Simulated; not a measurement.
# C2Rh6P2, PBE: a self-consistent calculation at fixed positions

Program: an electronic-structure code (development build), plane waves with its own PAW datasets. The cell is a known structure type with other elements put in, then strained and with its atoms displaced. It was generated, and needn't be a real material.

## Input

Lengths are in Å, energies in eV and positions fractional. Keys for the starting density, mixing and convergence are left out.

```yaml
crystal:
  lattice:
    - [3.171247, 0.022202, -0.101608]
    - [1.549637, -5.133856, 0.016344]
    - [0.25009, 0.101967, -7.753861]
  atoms:
    - { symbol: C, position: [0.492594, 0.026566, 0.989712] }
    - { symbol: C, position: [0.501887, 0.021993, 0.504858] }
    - { symbol: Rh, position: [0.214334, 0.730038, 0.953068] }
    - { symbol: Rh, position: [0.918672, 0.238015, 0.442199] }
    - { symbol: Rh, position: [0.819004, 0.276696, 0.062418] }
    - { symbol: Rh, position: [0.089475, 0.745167, 0.525922] }
    - { symbol: P, position: [0.839196, 0.43789, 0.759686] }
    - { symbol: P, position: [0.297223, 0.496365, 0.237308] }
    - { symbol: Rh, position: [0.387656, 0.113647, 0.734438] }
    - { symbol: Rh, position: [0.504518, 0.904664, 0.290229] }
kpoints:
  mp_grid: { grid: [6, 4, 3], shift: [0.5, 0.0, 0.5] }
magnetization:
  spin_polarized: false
scf:
  occupations: { method: fermi_dirac }
  lower_state_search: "off"
hamiltonian:
  pseudopotentials: { kind: paw }
  xc: pbe
basis:
  ecutwfc: 420
```

## Result

- Free energy: -40427.6611 eV per cell, -4042.7661 eV per atom (its zero depends on the PAW datasets)
- Energy extrapolated to zero smearing: -40427.5779 eV per cell
- Valence electrons: 120
- k-points at the start of the run: 36
- Spin: not polarised

Electrons near each atom are the smooth valence density's integral over a sphere (radii in Å: C 1.06, Rh 1.40, P 1.39). The spheres may overlap, only waves up to 11 Å⁻¹ are summed, and the values aren't ionic charges.

| Atom | Electrons |
|---|---|
| C 1 | 3.80 |
| C 2 | 4.61 |
| Rh 3 | 16.33 |
| Rh 4 | 16.81 |
| Rh 5 | 16.74 |
| Rh 6 | 16.53 |
| P 7 | 5.07 |
| P 8 | 5.06 |
| Rh 9 | 17.07 |
| Rh 10 | 16.93 |

Long-wave Fourier components of the smooth valence density, as its integral over the cell times exp(-iG·r), in electrons:

| h k l | d, Å | Re | Im |
|---|---|---|---|
| 0 0 1 | 7.740 | -5.54 | -3.71 |
| 0 1 0 | 5.143 | 18.9 | -3.53 |
| 0 1 -1 | 4.335 | -9.79 | -1.20 |
| 0 1 1 | 4.234 | -7.05 | -1.63 |
| 0 0 2 | 3.870 | 17.9 | 6.27 |
| 0 1 -2 | 3.131 | -2.72 | 1.06 |
| 0 1 2 | 3.055 | -17.2 | 9.50 |
| 1 0 0 | 3.037 | 2.29 | -8.20 |
| 1 1 0 | 3.015 | 6.24 | -7.26 |
| 1 0 1 | 2.896 | 5.81 | 0.69 |
| 1 1 1 | 2.862 | -0.28 | -5.77 |
| 1 0 -1 | 2.763 | -20.3 | -0.23 |
| 1 1 -1 | 2.760 | 19.6 | 2.88 |
| 0 0 3 | 2.580 | 5.55 | -6.99 |

This state isn't known to be the ground state.
